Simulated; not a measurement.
# Ce2BiO2, PBE with spin-orbit coupling: a self-consistent calculation at fixed positions

Program: an electronic-structure code (development build), plane waves with its own PAW datasets. The cell is strained, with displaced atoms. It was generated, and needn't be a real material.

## Input

Lengths are in Å, energies in eV and positions fractional. Keys for the starting density, mixing and convergence are left out.

```yaml
crystal:
  lattice:
    - [-0.016517, 3.970073, -0.008632]
    - [4.018674, -0.016517, 0.007097]
    - [1.988995, 1.991475, -7.017844]
  atoms:
    - { symbol: Ce, position: [0.387421, 0.329844, 0.30499], spin: 1, spin_axis: [0.26305, 0.26338, -0.92814] }
    - { symbol: Ce, position: [0.659811, 0.674347, 0.694069], spin: 1, spin_axis: [0.26305, 0.26338, -0.92814] }
    - { symbol: Bi, position: [0.995364, 0.032644, 0.974383] }
    - { symbol: O, position: [0.263059, 0.779022, 0.526282] }
    - { symbol: O, position: [0.801786, 0.274826, 0.492148] }
kpoints:
  mp_grid: { grid: [5, 5, 3], shift: [0.5, 0.0, 0.0] }
magnetization:
  noncollinear: true
  spin_orbit: true
scf:
  occupations: { method: fermi_dirac }
hamiltonian:
  pseudopotentials: { kind: paw_fr }
  xc: pbe
basis:
  ecutwfc: 420
```

## Result

- Free energy: -26743.9044 eV per cell, -5348.7809 eV per atom (its zero depends on the PAW datasets)
- Energy extrapolated to zero smearing: -26743.7477 eV per cell
- Valence electrons: 51
- k-points at the start of the run: 75
- Spin: spinor wavefunctions
- Total spin moment of the cell: about (-0.1, 0.0, -0.9) μB

Electrons near each atom are the smooth valence density's integral over a sphere (radii in Å: Ce 1.40, Bi 1.40, O 0.95). The spheres may overlap, only waves up to 11 Å⁻¹ are summed, and the values aren't ionic charges. The spin moments are the program's own, under a smooth weight round each atom that overlaps its neighbours', so an atom can show some of a neighbour's spin and they needn't add up to the total.

| Atom | Electrons | Spin moment (x, y, z), μB |
|---|---|---|
| Ce 1 | 9.29 | -0.02, -0.01, -0.55 |
| Ce 2 | 9.35 | -0.03, 0.02, -0.33 |
| Bi 3 | 13.00 | 0.00, 0.00, 0.01 |
| O 4 | 5.67 | 0.00, 0.00, 0.00 |
| O 5 | 5.65 | 0.00, 0.00, 0.01 |

Long-wave Fourier components of the smooth valence density, as its integral over the cell times exp(-iG·r), in electrons:

| h k l | d, Å | Re | Im |
|---|---|---|---|
| 0 0 1 | 7.017 | -5.06 | 2.78 |
| 0 1 0 | 3.867 | 3.92 | -2.00 |
| 0 1 1 | 3.860 | 0.16 | -0.08 |
| 1 0 1 | 3.824 | 3.53 | 2.82 |
| 1 0 0 | 3.816 | 2.91 | 1.31 |
| 0 0 2 | 3.509 | 9.56 | 1.75 |
| 0 1 -1 | 3.054 | 17.8 | -3.13 |
| 0 1 2 | 3.043 | 18.7 | 0.27 |
| 1 0 2 | 3.033 | 15.9 | 1.71 |
| 1 0 -1 | 3.021 | 14.4 | -2.04 |
| 1 -1 0 | 2.836 | 6.63 | 0.91 |
| 1 1 1 | 2.813 | 7.58 | 2.23 |
| 1 -1 1 | 2.634 | 10.5 | 2.32 |
| 1 -1 -1 | 2.624 | 13.8 | 0.82 |

This state isn't known to be the ground state. An open f shell has many self-consistent states, and a run often ends in a higher one.
